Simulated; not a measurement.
# Cu3Mo2, PBE: a self-consistent calculation at fixed positions

Program: an electronic-structure code (development build), plane waves with its own PAW datasets. The cell is a known structure type with other elements put in, then strained and with its atoms displaced. It was generated, and needn't be a real material.

## Input

Lengths are in Å, energies in eV and positions fractional. Keys for the starting density, mixing and convergence are left out.

```yaml
crystal:
  lattice:
    - [0.023204, 3.172807, -0.010006]
    - [3.168834, 0.023204, 0.000346]
    - [1.595249, 1.620251, -7.240857]
  atoms:
    - { symbol: Cu, position: [0.194829, 0.204053, 0.607776] }
    - { symbol: Cu, position: [0.836374, 0.790661, 0.387237] }
    - { symbol: Cu, position: [0.997674, 0.986308, 0.999806] }
    - { symbol: Mo, position: [0.401457, 0.391498, 0.198267] }
    - { symbol: Mo, position: [0.599165, 0.620306, 0.799619] }
kpoints:
  mp_grid: { grid: [6, 6, 3], shift: [0.5, 0.0, 0.0] }
magnetization:
  spin_polarized: false
scf:
  occupations: { method: fermi_dirac }
  lower_state_search: "off"
hamiltonian:
  pseudopotentials: { kind: paw }
  xc: pbe
basis:
  ecutwfc: 420
```

## Result

- Free energy: -29785.2017 eV per cell, -5957.0403 eV per atom (its zero depends on the PAW datasets)
- Energy extrapolated to zero smearing: -29785.1214 eV per cell
- Valence electrons: 85
- k-points at the start of the run: 54
- Spin: not polarised

Electrons near each atom are the smooth valence density's integral over a sphere (radii in Å: Cu 1.40, Mo 1.40). The spheres may overlap, only waves up to 11 Å⁻¹ are summed, and the values aren't ionic charges.

| Atom | Electrons |
|---|---|
| Cu 1 | 18.68 |
| Cu 2 | 18.69 |
| Cu 3 | 18.93 |
| Mo 4 | 12.60 |
| Mo 5 | 12.58 |

Long-wave Fourier components of the smooth valence density, as its integral over the cell times exp(-iG·r), in electrons:

| h k l | d, Å | Re | Im |
|---|---|---|---|
| 0 0 1 | 7.236 | -1.87 | -0.36 |
| 0 0 2 | 3.618 | 6.80 | 0.02 |
| 1 0 1 | 3.103 | 9.14 | -0.43 |
| 0 1 0 | 3.095 | 10.7 | 1.85 |
| 0 1 1 | 3.095 | 13.1 | 2.11 |
| 1 0 0 | 3.095 | 14.5 | -1.01 |
| 1 0 2 | 2.658 | -4.36 | 1.76 |
| 0 1 -1 | 2.649 | -3.75 | 0.91 |
| 0 1 2 | 2.648 | -8.13 | -0.03 |
| 1 0 -1 | 2.643 | -7.10 | 2.97 |
| 0 0 3 | 2.412 | 16.0 | 0.45 |
| 1 1 1 | 2.259 | 47.5 | -0.70 |
| 1 -1 0 | 2.226 | 46.5 | -3.28 |
| 1 1 2 | 2.159 | -2.91 | 2.08 |

This state isn't known to be the ground state.
